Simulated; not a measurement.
# Au2Rb2Se2, B3LYP: a self-consistent calculation at fixed positions

Program: an electronic-structure code (development build), plane waves with its own PAW datasets. The cell is strained, with displaced atoms. It was generated, and needn't be a real material.

## Input

Lengths are in Å, energies in eV and positions fractional. Keys for the starting density, mixing and convergence are left out.

```yaml
crystal:
  lattice:
    - [3.569111, 4.173874, 0.018274]
    - [3.318118, -3.969574, -0.032413]
    - [0.01406, -0.041027, -6.747126]
  atoms:
    - { symbol: Au, position: [0.998762, 0.980331, 0.94987] }
    - { symbol: Au, position: [0.012247, 0.003433, 0.515309] }
    - { symbol: Rb, position: [0.384779, 0.646601, 0.762806] }
    - { symbol: Rb, position: [0.60262, 0.349091, 0.255009] }
    - { symbol: Se, position: [0.799279, 0.196137, 0.731665] }
    - { symbol: Se, position: [0.189791, 0.798565, 0.25496] }
kpoints:
  mp_grid: { grid: [1, 1, 1], shift: [0, 0, 0] }
magnetization:
  spin_polarized: false
scf:
  occupations: { method: fermi_dirac }
hamiltonian:
  pseudopotentials: { kind: paw }
  xc: b3lyp
basis:
  ecutwfc: 420
```

## Result

The hybrid ran on the mesh above. Its free energy and density were then corrected to a 4×4×3 mesh, by adding the change that a BLYP run showed between the two meshes.

- Free energy: -43848.4291 eV per cell, -7308.0715 eV per atom (its zero depends on the PAW datasets)
- Valence electrons: 88
- k-points at the start of the run: 1
- Spin: not polarised

Electrons near each atom are the smooth valence density's integral over a sphere (radii in Å: Au 1.40, Rb 1.40, Se 1.40). The spheres may overlap, only waves up to 11 Å⁻¹ are summed, and the values aren't ionic charges.

| Atom | Electrons |
|---|---|
| Au 1 | 18.06 |
| Au 2 | 18.15 |
| Rb 3 | 7.48 |
| Rb 4 | 7.46 |
| Se 5 | 15.62 |
| Se 6 | 15.21 |

Long-wave Fourier components of the smooth valence density, as the integral over the cell of the density times exp(-iG·r), in electrons:

| h k l | d, Å | Re | Im |
|---|---|---|---|
| 0 0 1 | 6.747 | -2.56 | 6.79 |
| 1 0 0 | 5.415 | 31.5 | -1.24 |
| 0 1 0 | 5.101 | 32.7 | 1.69 |
| 1 0 -1 | 4.233 | 15.7 | -5.64 |
| 1 0 1 | 4.214 | -18.5 | 5.17 |
| 0 1 1 | 4.091 | 13.2 | 9.66 |
| 1 -1 0 | 4.066 | 7.87 | -2.84 |
| 0 1 -1 | 4.047 | -16.2 | -2.57 |
| 1 -1 -1 | 3.502 | 24.7 | -5.64 |
| 1 -1 1 | 3.463 | -23.1 | 4.08 |
| 1 1 0 | 3.439 | 58.7 | 2.11 |
| 0 0 2 | 3.373 | -9.73 | 4.26 |
| 1 1 1 | 3.070 | 0.25 | 7.35 |
| 1 1 -1 | 3.058 | -4.14 | -2.41 |

This state isn't known to be the ground state.
